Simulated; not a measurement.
# Na2O2Pt, a composed functional with spin-orbit coupling: a self-consistent calculation at fixed positions

Program: an electronic-structure code (development build), plane waves with its own PAW datasets. The cell is strained, with displaced atoms. It was generated, and needn't be a real material.

## Input

Lengths are in Å, energies in eV and positions fractional. Keys for the starting density, mixing and convergence are left out.

```yaml
crystal:
  lattice:
    - [-0.020452, 3.146014, -0.005647]
    - [4.682526, -0.030065, 0.01333]
    - [2.3171, 1.566654, -4.844994]
  atoms:
    - { symbol: Na, position: [0.260549, 0.316855, 0.364826] }
    - { symbol: Na, position: [0.656209, 0.683993, 0.64201] }
    - { symbol: O, position: [0.303934, 0.877746, 0.312691] }
    - { symbol: O, position: [0.6079, 0.146856, 0.726005] }
    - { symbol: Pt, position: [0.054897, 0.009885, 0.978418] }
kpoints:
  mp_grid: { grid: [4, 3, 2], shift: [0, 0, 0] }
magnetization:
  noncollinear: true
  spin_orbit: true
scf:
  occupations: { method: fermi_dirac, width: 0.0171 }
hamiltonian:
  pseudopotentials: { kind: paw_fr }
  xc:
    exchange: hjs_pbesol
    correlation: pbesol
    exx: { coeff: 0.272, omega: 0.28 }
basis:
  ecutwfc: 420
```

## Result

The hybrid ran on the mesh above. Its free energy and density were then corrected to a 6×4×4 mesh, by adding the change that a PBEsol run showed between the two meshes.

- Free energy: -16518.0919 eV per cell, -3303.6184 eV per atom (its zero depends on the PAW datasets)
- Valence electrons: 48
- k-points at the start of the run: 14
- Spin: spinor wavefunctions, with every site's spin moment under 0.01 μB

Electrons near each atom are the smooth valence density's integral over a sphere (radii in Å: Na 1.40, O 0.95, Pt 1.40). The spheres may overlap, only waves up to 11 Å⁻¹ are summed, and the values aren't ionic charges.

| Atom | Electrons |
|---|---|
| Na 1 | 8.45 |
| Na 2 | 8.49 |
| O 3 | 5.62 |
| O 4 | 5.79 |
| Pt 5 | 17.25 |

Long-wave Fourier components of the smooth valence density, as the integral over the cell of the density times exp(-iG·r), in electrons:

| h k l | d, Å | Re | Im |
|---|---|---|---|
| 0 0 1 | 4.849 | 1.43 | 2.48 |
| 0 1 0 | 4.226 | 14.6 | -1.30 |
| 0 1 1 | 4.207 | 12.6 | -0.03 |
| 1 0 1 | 2.995 | -1.69 | -4.76 |
| 1 0 0 | 2.989 | 1.09 | -6.19 |
| 0 1 -1 | 2.667 | 14.1 | -1.97 |
| 0 1 2 | 2.653 | 14.1 | 3.93 |
| 1 -1 0 | 2.627 | 13.6 | -2.19 |
| 1 1 1 | 2.596 | 13.0 | -0.19 |
| 0 0 2 | 2.424 | 0.08 | 4.00 |
| 0 2 1 | 2.341 | 26.4 | -2.15 |
| 1 -1 1 | 2.316 | 2.62 | -2.53 |
| 1 -1 -1 | 2.304 | 1.74 | -4.36 |
| 1 1 0 | 2.289 | 0.64 | -4.98 |

This state isn't known to be the ground state.
